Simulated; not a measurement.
# Tb2Ru2As2O2, PBEsol: a self-consistent calculation at fixed positions

Program: an electronic-structure code (development build), plane waves with its own PAW datasets. The cell is a slab in vacuum. It was generated, and needn't be a real material.

## Input

Lengths are in Å, energies in eV and positions fractional. Keys for the starting density, mixing and convergence are left out.

```yaml
crystal:
  lattice:
    - [8.021807, 0.0, 0.0]
    - [0.019037, 3.994494, 0.0]
    - [0.0, 0.0, 16.70867]
  atoms:
    - { symbol: Tb, position: [0.134431, 0.242445, 0.180293] }
    - { symbol: Tb, position: [0.873653, 0.742398, 0.05995] }
    - { symbol: Ru, position: [0.500662, 0.730577, 0.179345] }
    - { symbol: Ru, position: [0.496072, 0.229888, 0.059632] }
    - { symbol: As, position: [0.668882, 0.234721, 0.178011] }
    - { symbol: As, position: [0.334866, 0.746778, 0.060301] }
    - { symbol: O, position: [0.997245, 0.731187, 0.177489] }
    - { symbol: O, position: [0.999087, 0.241615, 0.060565] }
kpoints:
  mp_grid: { grid: [3, 5, 1], shift: [0.0, 0.5, 0.0] }
magnetization:
  spin_polarized: false
scf:
  occupations: { method: fermi_dirac }
  lower_state_search: "off"
hamiltonian:
  pseudopotentials: { kind: paw }
  xc: pbesol
basis:
  ecutwfc: 420
```

## Result

- Free energy: -42047.3917 eV per cell, -5255.9240 eV per atom (its zero depends on the PAW datasets)
- Energy extrapolated to zero smearing: -42046.5229 eV per cell
- Valence electrons: 112
- k-points at the start of the run: 8
- Spin: not polarised

Electrons near each atom are the smooth valence density's integral over a sphere (radii in Å: Tb 1.40, Ru 1.40, As 1.40, O 0.95). The spheres may overlap, only waves up to 11 Å⁻¹ are summed, and the values aren't ionic charges.

| Atom | Electrons |
|---|---|
| Tb 1 | 16.89 |
| Tb 2 | 16.96 |
| Ru 3 | 15.18 |
| Ru 4 | 15.21 |
| As 5 | 14.26 |
| As 6 | 14.34 |
| O 7 | 5.61 |
| O 8 | 5.61 |

Long-wave Fourier components of the smooth valence density, as the integral over the cell of the density times exp(-iG·r), in electrons:

| h k l | d, Å | Re | Im |
|---|---|---|---|
| 0 0 1 | 16.709 | 74.9 | -70.0 |
| 0 0 2 | 8.354 | 5.26 | -76.7 |
| 1 0 0 | 8.022 | -8.33 | -0.60 |
| 1 0 1 | 7.231 | -5.91 | 4.92 |
| 1 0 -1 | 7.231 | -4.99 | -5.42 |
| 1 0 2 | 5.786 | -0.48 | 5.60 |
| 1 0 -2 | 5.786 | -0.03 | -5.23 |
| 0 0 3 | 5.570 | -26.6 | -32.8 |
| 1 0 3 | 4.575 | 2.10 | 2.08 |
| 1 0 -3 | 4.575 | 1.81 | -2.15 |
| 0 0 4 | 4.177 | -6.74 | -0.94 |
| 2 0 0 | 4.011 | 20.5 | 1.13 |
| 0 1 0 | 3.994 | 0.60 | 0.03 |
| 2 0 1 | 3.900 | 2.22 | 0.32 |

This state isn't known to be the ground state. Spin polarisation was switched off, and a magnetic state may lie much lower.
